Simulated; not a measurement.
# GeI2, PBE: a self-consistent calculation at fixed positions

Program: an electronic-structure code (development build), plane waves with its own PAW datasets. The cell is a slab in vacuum. It was generated, and needn't be a real material.

## Input

Lengths are in Å, energies in eV and positions fractional. Keys for the starting density, mixing and convergence are left out.

```yaml
crystal:
  lattice:
    - [4.150442, 0.0, 0.0]
    - [2.075326, 3.597172, 0.0]
    - [0.0, 0.0, 18.192523]
  atoms:
    - { symbol: Ge, position: [0.033902, 0.029017, 0.191331] }
    - { symbol: I, position: [0.244623, 0.344556, 0.283552] }
    - { symbol: I, position: [0.659669, 0.685964, 0.090677] }
kpoints:
  mp_grid: { grid: [5, 5, 1], shift: [0.0, 0.0, 0.0] }
magnetization:
  spin_polarized: false
scf:
  occupations: { method: fermi_dirac, width: 0.031 }
  lower_state_search: "off"
hamiltonian:
  pseudopotentials: { kind: paw }
  xc: pbe
basis:
  ecutwfc: 420
```

## Result

- Free energy: -19321.4393 eV per cell, -6440.4798 eV per atom (its zero depends on the PAW datasets)
- Energy extrapolated to zero smearing: -19321.4393 eV per cell
- Valence electrons: 48
- k-points at the start of the run: 13
- Spin: not polarised

Electrons near each atom are the smooth valence density's integral over a sphere (radii in Å: Ge 1.40, I 1.40). The spheres may overlap, only waves up to 11 Å⁻¹ are summed, and the values aren't ionic charges.

| Atom | Electrons |
|---|---|
| Ge 1 | 12.62 |
| I 2 | 15.14 |
| I 3 | 15.06 |

Long-wave Fourier components of the smooth valence density, as its integral over the cell times exp(-iG·r), in electrons:

| h k l | d, Å | Re | Im |
|---|---|---|---|
| 0 0 1 | 18.192 | 15.6 | -38.2 |
| 0 0 2 | 9.096 | -17.6 | -16.8 |
| 0 0 3 | 6.064 | -4.46 | 2.84 |
| 0 0 4 | 4.548 | 1.27 | -8.49 |
| 0 0 5 | 3.639 | -11.2 | -6.30 |
| 0 1 0 | 3.597 | -0.72 | -0.83 |
| 1 1 0 | 3.595 | -6.70 | -7.37 |
| 1 0 0 | 3.595 | 4.40 | -3.97 |
| 0 1 1 | 3.529 | -4.10 | 9.33 |
| 0 1 -1 | 3.529 | 6.58 | 11.0 |
| 1 1 1 | 3.527 | -2.75 | -6.57 |
| 1 1 -1 | 3.527 | 2.91 | -14.7 |
| 1 0 1 | 3.527 | -9.59 | 3.19 |
| 1 0 -1 | 3.527 | 6.36 | 16.3 |

This state isn't known to be the ground state.
